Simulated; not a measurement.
# Na2Se, LDA: a self-consistent calculation at fixed positions

Program: an electronic-structure code (development build), plane waves with its own PAW datasets. The cell is a crystal's, with a point defect. It was generated, and needn't be a real material.

## Input

Lengths are in Å, energies in eV and positions fractional. Keys for the starting density, mixing and convergence are left out.

```yaml
crystal:
  lattice:
    - [0.029289, 3.525712, 3.372607]
    - [3.565924, 0.024925, 3.376971]
    - [3.522203, 3.486356, 0.068646]
  atoms:
    - { symbol: Na, position: [0.255294, 0.237953, 0.256182] }
    - { symbol: Se, position: [0.727671, 0.762741, 0.768523] }
    - { symbol: Na, position: [0.980183, 0.041887, 0.95825] }
kpoints:
  mp_grid: { grid: [5, 5, 5], shift: [0.0, 0.5, 0.5] }
magnetization:
  spin_polarized: false
scf:
  occupations: { method: fermi_dirac }
  lower_state_search: "off"
hamiltonian:
  pseudopotentials: { kind: paw }
  xc: lda
basis:
  ecutwfc: 420
```

## Result

- Free energy: -8318.7975 eV per cell, -2772.9325 eV per atom (its zero depends on the PAW datasets)
- Energy extrapolated to zero smearing: -8318.7975 eV per cell
- Valence electrons: 34
- k-points at the start of the run: 63
- Spin: not polarised

Electrons near each atom are the smooth valence density's integral over a sphere (radii in Å: Na 1.40, Se 1.40). The spheres may overlap, only waves up to 11 Å⁻¹ are summed, and the values aren't ionic charges.

| Atom | Electrons |
|---|---|
| Na 1 | 8.17 |
| Se 2 | 14.93 |
| Na 3 | 8.31 |

Long-wave Fourier components of the smooth valence density, as its integral over the cell times exp(-iG·r), in electrons:

| h k l | d, Å | Re | Im |
|---|---|---|---|
| 1 1 1 | 4.034 | 6.51 | -4.67 |
| 0 1 0 | 3.993 | 8.63 | 3.63 |
| 1 0 0 | 3.987 | 5.19 | 6.33 |
| 0 0 1 | 3.926 | 8.21 | 7.28 |
| 0 1 1 | 3.529 | -11.8 | 2.08 |
| 1 0 1 | 3.493 | -12.4 | 2.87 |
| 1 1 0 | 3.340 | -11.6 | -1.95 |
| 1 -1 0 | 2.488 | 20.9 | 3.70 |
| 1 1 2 | 2.477 | 21.0 | 0.47 |
| 1 2 1 | 2.452 | 21.2 | -1.62 |
| 2 1 1 | 2.437 | 21.1 | 2.08 |
| 1 0 -1 | 2.400 | 20.8 | 1.53 |
| 0 1 -1 | 2.391 | 20.2 | -1.99 |
| 1 2 2 | 2.129 | 7.77 | 3.03 |

This state isn't known to be the ground state.
